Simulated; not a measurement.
# PbCuY, a composed functional: a self-consistent calculation at fixed positions

Program: an electronic-structure code (development build), plane waves with its own PAW datasets. The cell is a known structure type with other elements put in, at an estimated volume. It was generated, and needn't be a real material.

## Input

Lengths are in Å, energies in eV and positions fractional. Keys for the starting density, mixing and convergence are left out.

```yaml
crystal:
  lattice:
    - [0.0, 3.288304, 3.288304]
    - [3.288304, 0.0, 3.288304]
    - [3.288304, 3.288304, 0.0]
  atoms:
    - { symbol: Pb, position: [0.0, 0.0, 0.0] }
    - { symbol: Cu, position: [0.25, 0.25, 0.25] }
    - { symbol: "Y", position: [0.5, 0.5, 0.5] }
kpoints:
  mp_grid: { grid: [5, 5, 5], shift: [0.0, 0.0, 0.0] }
magnetization:
  spin_polarized: false
scf:
  occupations: { method: fermi_dirac }
  lower_state_search: "off"
hamiltonian:
  pseudopotentials: { kind: paw }
  xc: { exchange: slater, correlation: pbe }
basis:
  ecutwfc: 420
```

## Result

- Free energy: -21732.4930 eV per cell, -7244.1643 eV per atom (its zero depends on the PAW datasets)
- Energy extrapolated to zero smearing: -21732.4829 eV per cell
- Valence electrons: 44
- k-points at the start of the run: 10
- Spin: not polarised

Electrons near each atom are the smooth valence density's integral over a sphere (radii in Å: Pb 1.40, Cu 1.40, Y 1.40). The spheres may overlap, only waves up to 11 Å⁻¹ are summed, and the values aren't ionic charges.

| Atom | Electrons |
|---|---|
| Pb 1 | 12.11 |
| Cu 2 | 18.63 |
| Y 3 | 8.81 |

Long-wave Fourier components of the smooth valence density, as the integral over the cell of the density times exp(-iG·r), in electrons:

| h k l | d, Å | Re | Im |
|---|---|---|---|
| 0 1 0 | 3.797 | 2.68 | -15.9 |
| 1 0 0 | 3.797 | 2.68 | -15.9 |
| 0 0 1 | 3.797 | 2.68 | -15.9 |
| 1 1 1 | 3.797 | 2.68 | 15.9 |
| 0 1 1 | 3.288 | -1.22 | 0.00 |
| 1 0 1 | 3.288 | -1.22 | 0.00 |
| 1 1 0 | 3.288 | -1.22 | 0.00 |
| 1 -1 0 | 2.325 | 21.7 | 0.00 |
| 0 1 -1 | 2.325 | 21.7 | 0.00 |
| 1 0 -1 | 2.325 | 21.7 | 0.00 |
| 1 2 1 | 2.325 | 21.7 | 0.00 |
| 2 1 1 | 2.325 | 21.7 | 0.00 |
| 1 1 2 | 2.325 | 21.7 | 0.00 |
| 1 -1 1 | 1.983 | 1.33 | -11.2 |

This state isn't known to be the ground state.
